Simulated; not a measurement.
# Mn2Sr6N6O, r2SCAN: a self-consistent calculation at fixed positions

Program: an electronic-structure code (development build), plane waves with its own PAW datasets. The cell is a known structure type with other elements put in, then strained and with its atoms displaced. It was generated, and needn't be a real material.

## Input

Lengths are in Å, energies in eV and positions fractional. Keys for the starting density, mixing and convergence are left out.

```yaml
crystal:
  lattice:
    - [4.791596, 2.743449, 3.31771]
    - [-4.687205, 2.696849, 3.205288]
    - [0.011839, -5.305423, 3.148529]
  atoms:
    - { symbol: Mn, position: [0.374007, 0.383047, 0.379797] }
    - { symbol: Mn, position: [0.628926, 0.618511, 0.622094] }
    - { symbol: Sr, position: [0.20977, 0.358976, 0.896295] }
    - { symbol: Sr, position: [0.893289, 0.214897, 0.35589] }
    - { symbol: Sr, position: [0.360004, 0.898883, 0.211625] }
    - { symbol: Sr, position: [0.794327, 0.640666, 0.109261] }
    - { symbol: Sr, position: [0.110054, 0.793866, 0.646574] }
    - { symbol: Sr, position: [0.645744, 0.111549, 0.792945] }
    - { symbol: "N", position: [0.537799, 0.282011, 0.15437] }
    - { symbol: "N", position: [0.155676, 0.53234, 0.279037] }
    - { symbol: "N", position: [0.277646, 0.155887, 0.533957] }
    - { symbol: "N", position: [0.462897, 0.711184, 0.846755] }
    - { symbol: "N", position: [0.84558, 0.462461, 0.715278] }
    - { symbol: "N", position: [0.72225, 0.850771, 0.470616] }
    - { symbol: O, position: [1.0e-05, 0.994427, 0.002827] }
kpoints:
  mp_grid: { grid: [3, 3, 3], shift: [0.5, 0.5, 0.5] }
magnetization:
  spin_polarized: false
scf:
  occupations: { method: cold, width: 0.2327 }
  lower_state_search: "off"
hamiltonian:
  pseudopotentials: { kind: paw }
  xc: r2scan
basis:
  ecutwfc: 500
```

## Result

- Free energy: -32028.2935 eV per cell, -2135.2196 eV per atom (its zero depends on the PAW datasets)
- Energy extrapolated to zero smearing: -32028.3156 eV per cell
- Valence electrons: 126
- k-points at the start of the run: 14
- Spin: not polarised

Electrons near each atom are the smooth valence density's integral over a sphere (radii in Å: Mn 1.40, Sr 1.40, N 1.02, O 0.95). The spheres may overlap, only waves up to 11 Å⁻¹ are summed, and the values aren't ionic charges.

| Atom | Electrons |
|---|---|
| Mn 1 | 15.32 |
| Mn 2 | 15.31 |
| Sr 3 | 8.17 |
| Sr 4 | 8.16 |
| Sr 5 | 8.16 |
| Sr 6 | 8.16 |
| Sr 7 | 8.15 |
| Sr 8 | 8.16 |
| N 9 | 4.79 |
| N 10 | 4.82 |
| N 11 | 4.80 |
| N 12 | 4.77 |
| N 13 | 4.82 |
| N 14 | 4.79 |
| O 15 | 5.60 |

Long-wave Fourier components of the smooth valence density, as its integral over the cell times exp(-iG·r), in electrons:

| h k l | d, Å | Re | Im |
|---|---|---|---|
| 1 0 0 | 6.360 | -12.0 | 0.17 |
| 0 1 0 | 6.201 | -13.7 | -0.55 |
| 0 0 1 | 6.091 | -12.7 | -0.12 |
| 1 -1 0 | 4.738 | 19.3 | -0.44 |
| 1 0 -1 | 4.677 | 19.5 | -0.16 |
| 0 1 -1 | 4.639 | 19.7 | 0.20 |
| 1 1 0 | 4.192 | -2.45 | 0.13 |
| 1 0 1 | 4.165 | -3.33 | -0.18 |
| 0 1 1 | 4.101 | -2.48 | 0.11 |
| 1 -1 1 | 3.754 | -9.79 | 0.14 |
| 1 1 -1 | 3.742 | -9.82 | -0.10 |
| 1 -1 -1 | 3.726 | -11.3 | -0.45 |
| 1 1 1 | 3.222 | 11.5 | 1.26 |
| 2 0 0 | 3.180 | -7.60 | 0.25 |

This state isn't known to be the ground state.
